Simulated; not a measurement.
# Ni2La4F8, r2SCAN: a self-consistent calculation at fixed positions

Program: an electronic-structure code (development build), plane waves with its own PAW datasets. The cell is a known structure type with other elements put in, at an estimated volume. It was generated, and needn't be a real material.

## Input

Lengths are in Å, energies in eV and positions fractional. Keys for the starting density, mixing and convergence are left out.

```yaml
crystal:
  lattice:
    - [5.968986, 0.0, 0.0]
    - [2.984493, -6.098369, 0.0]
    - [0.0, 0.0, -6.214234]
  atoms:
    - { symbol: Ni, position: [0.5, 0.0, 0.5] }
    - { symbol: Ni, position: [0.0, 0.0, 0.0] }
    - { symbol: La, position: [0.14307, 0.71386, 0.481] }
    - { symbol: La, position: [0.35693, 0.28614, 0.981] }
    - { symbol: La, position: [0.85693, 0.28614, 0.519] }
    - { symbol: La, position: [0.64307, 0.71386, 0.019] }
    - { symbol: F, position: [0.6611, 0.6778, 0.4301] }
    - { symbol: F, position: [0.8389, 0.3222, 0.9301] }
    - { symbol: F, position: [0.3389, 0.3222, 0.5699] }
    - { symbol: F, position: [0.1611, 0.6778, 0.0699] }
    - { symbol: F, position: [0.2782, 0.9436, 0.75] }
    - { symbol: F, position: [0.2218, 0.0564, 0.25] }
    - { symbol: F, position: [0.7218, 0.0564, 0.25] }
    - { symbol: F, position: [0.7782, 0.9436, 0.75] }
kpoints:
  mp_grid: { grid: [4, 3, 3], shift: [0.5, 0.5, 0.5] }
magnetization:
  spin_polarized: false
scf:
  occupations: { method: gaussian, width: 0.0321 }
  lower_state_search: "off"
hamiltonian:
  pseudopotentials: { kind: paw }
  xc: r2scan
basis:
  ecutwfc: 500
```

## Result

- Free energy: -43236.1851 eV per cell, -3088.2989 eV per atom (its zero depends on the PAW datasets)
- Energy extrapolated to zero smearing: -43236.1791 eV per cell
- Valence electrons: 136
- k-points at the start of the run: 12
- Spin: not polarised

Electrons near each atom are the smooth valence density's integral over a sphere (radii in Å: Ni 1.38, La 1.40, F 0.96). The spheres may overlap, only waves up to 11 Å⁻¹ are summed, and the values aren't ionic charges.

| Atom | Electrons |
|---|---|
| Ni 1 | 17.63 |
| Ni 2 | 17.63 |
| La 3 | 8.17 |
| La 4 | 8.17 |
| La 5 | 8.17 |
| La 6 | 8.17 |
| F 7 | 6.74 |
| F 8 | 6.74 |
| F 9 | 6.74 |
| F 10 | 6.74 |
| F 11 | 6.73 |
| F 12 | 6.73 |
| F 13 | 6.73 |
| F 14 | 6.73 |

Long-wave Fourier components of the smooth valence density, as its integral over the cell times exp(-iG·r), in electrons:

| h k l | d, Å | Re | Im |
|---|---|---|---|
| 0 1 0 | 6.098 | 38.9 | 0.00 |
| 0 1 1 | 4.353 | 3.70 | 0.00 |
| 0 1 -1 | 4.353 | -3.70 | 0.00 |
| 1 0 1 | 4.059 | 27.6 | 0.00 |
| 1 0 -1 | 4.059 | 27.6 | 0.00 |
| 1 1 1 | 4.059 | 27.6 | 0.00 |
| 1 1 -1 | 4.059 | 27.6 | 0.00 |
| 0 0 2 | 3.107 | 35.9 | 0.00 |
| 0 2 0 | 3.049 | 16.5 | 0.00 |
| 2 1 0 | 2.985 | 43.1 | 0.00 |
| 1 2 1 | 2.956 | 21.7 | 0.00 |
| 1 2 -1 | 2.956 | 21.7 | 0.00 |
| 1 -1 1 | 2.956 | 21.7 | 0.00 |
| 1 -1 -1 | 2.956 | 21.7 | 0.00 |

This state isn't known to be the ground state.
